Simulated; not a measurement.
# Ir3B2O, a composed functional: a self-consistent calculation at fixed positions

Program: an electronic-structure code (development build), plane waves with its own PAW datasets. The cell is a known structure type with other elements put in, at an estimated volume. It was generated, and needn't be a real material.

## Input

Lengths are in Å, energies in eV and positions fractional. Keys for the starting density, mixing and convergence are left out.

```yaml
crystal:
  lattice:
    - [2.444443, 4.2339, 0.0]
    - [-2.444443, 4.2339, 0.0]
    - [0.0, 0.0, 2.715458]
  atoms:
    - { symbol: Ir, position: [0.5, 0.5, 0.5] }
    - { symbol: Ir, position: [0.5, 0.0, 0.5] }
    - { symbol: Ir, position: [0.0, 0.5, 0.5] }
    - { symbol: B, position: [0.3333, 0.3334, 0.0] }
    - { symbol: B, position: [0.6666, 0.6667, 0.0] }
    - { symbol: O, position: [0.0, 0.0, 0.0] }
kpoints:
  mp_grid: { grid: [3, 3, 4], shift: [0, 0, 0] }
magnetization:
  spin_polarized: false
scf:
  occupations: { method: cold, width: 0.0157 }
hamiltonian:
  pseudopotentials: { kind: paw }
  xc: { preset: r2scan0, exx: 0.072 }
basis:
  ecutwfc: 500
```

## Result

The hybrid ran on the mesh above. Its free energy and density were then corrected to a 4×4×7 mesh, by adding the change that an r2SCAN run showed between the two meshes.

- Free energy: -36711.0196 eV per cell, -6118.5033 eV per atom (its zero depends on the PAW datasets)
- Valence electrons: 63
- k-points at the start of the run: 12
- Spin: not polarised

Electrons near each atom are the smooth valence density's integral over a sphere (radii in Å: Ir 1.40, B 1.15, O 0.95). The spheres may overlap, only waves up to 11 Å⁻¹ are summed, and the values aren't ionic charges.

| Atom | Electrons |
|---|---|
| Ir 1 | 17.43 |
| Ir 2 | 17.43 |
| Ir 3 | 17.43 |
| B 4 | 4.71 |
| B 5 | 4.71 |
| O 6 | 5.33 |

Long-wave Fourier components of the smooth valence density, as its integral over the cell times exp(-iG·r), in electrons:

| h k l | d, Å | Re | Im |
|---|---|---|---|
| 1 1 0 | 4.234 | -9.60 | 0.00 |
| 0 1 0 | 4.234 | -9.60 | 0.00 |
| 1 0 0 | 4.234 | -9.60 | 0.00 |
| 0 0 1 | 2.716 | -20.4 | 0.00 |
| 1 2 0 | 2.444 | -2.18 | 0.00 |
| 2 1 0 | 2.444 | -2.18 | 0.00 |
| 1 -1 0 | 2.444 | -2.20 | 0.00 |
| 1 1 1 | 2.286 | 9.72 | 0.00 |
| 1 1 -1 | 2.286 | 9.72 | 0.00 |
| 0 1 1 | 2.286 | 9.72 | 0.00 |
| 0 1 -1 | 2.286 | 9.72 | 0.00 |
| 1 0 1 | 2.286 | 9.72 | 0.00 |
| 1 0 -1 | 2.286 | 9.72 | 0.00 |
| 2 2 0 | 2.117 | 21.5 | 0.00 |

This state isn't known to be the ground state.
